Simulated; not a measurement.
# As2Rh2La2, r2SCAN: a self-consistent calculation at fixed positions

Program: an electronic-structure code (development build), plane waves with its own PAW datasets. The cell is strained, with displaced atoms. It was generated, and needn't be a real material.

## Input

Lengths are in Å, energies in eV and positions fractional. Keys for the starting density, mixing and convergence are left out.

```yaml
crystal:
  lattice:
    - [0.011492, 4.24244, 0.046135]
    - [4.269454, 0.011492, 0.022141]
    - [2.100944, 2.044602, -7.676858]
  atoms:
    - { symbol: As, position: [0.02757, 0.019233, 0.010612] }
    - { symbol: As, position: [0.833458, 0.335353, 0.457931] }
    - { symbol: Rh, position: [0.121753, 0.175906, 0.648076] }
    - { symbol: Rh, position: [0.867307, 0.35755, 0.17857] }
    - { symbol: La, position: [0.581417, 0.569286, 0.834055] }
    - { symbol: La, position: [0.302993, 0.856692, 0.365111] }
kpoints:
  mp_grid: { grid: [5, 4, 3], shift: [0.0, 0.0, 0.5] }
magnetization:
  spin_polarized: false
scf:
  occupations: { method: fermi_dirac }
  lower_state_search: "off"
hamiltonian:
  pseudopotentials: { kind: paw }
  xc: r2scan
basis:
  ecutwfc: 500
```

## Result

- Free energy: -35094.5665 eV per cell, -5849.0944 eV per atom (its zero depends on the PAW datasets)
- Energy extrapolated to zero smearing: -35094.5004 eV per cell
- Valence electrons: 86
- k-points at the start of the run: 31
- Spin: not polarised

Electrons near each atom are the smooth valence density's integral over a sphere (radii in Å: As 1.40, Rh 1.40, La 1.40). The spheres may overlap, only waves up to 11 Å⁻¹ are summed, and the values aren't ionic charges.

| Atom | Electrons |
|---|---|
| As 1 | 14.33 |
| As 2 | 14.76 |
| Rh 3 | 16.46 |
| Rh 4 | 16.59 |
| La 5 | 8.11 |
| La 6 | 8.26 |

Long-wave Fourier components of the smooth valence density, as its integral over the cell times exp(-iG·r), in electrons:

| h k l | d, Å | Re | Im |
|---|---|---|---|
| 0 0 1 | 7.709 | -3.59 | -5.15 |
| 0 1 0 | 4.125 | 1.78 | -26.6 |
| 1 0 0 | 4.112 | 28.9 | 6.10 |
| 0 1 1 | 4.104 | 4.11 | 14.6 |
| 1 0 1 | 4.067 | 14.5 | -2.76 |
| 0 0 2 | 3.855 | 6.49 | -7.36 |
| 1 0 -1 | 3.307 | -8.56 | 6.51 |
| 0 1 -1 | 3.301 | 6.96 | 2.79 |
| 0 1 2 | 3.268 | -7.24 | -6.19 |
| 1 0 2 | 3.237 | 6.32 | -15.0 |
| 1 1 1 | 3.017 | 3.70 | 2.15 |
| 1 -1 0 | 3.001 | -0.43 | 2.00 |
| 1 1 0 | 2.831 | 16.6 | -37.0 |
| 1 -1 -1 | 2.804 | 15.5 | -25.6 |

This state isn't known to be the ground state.
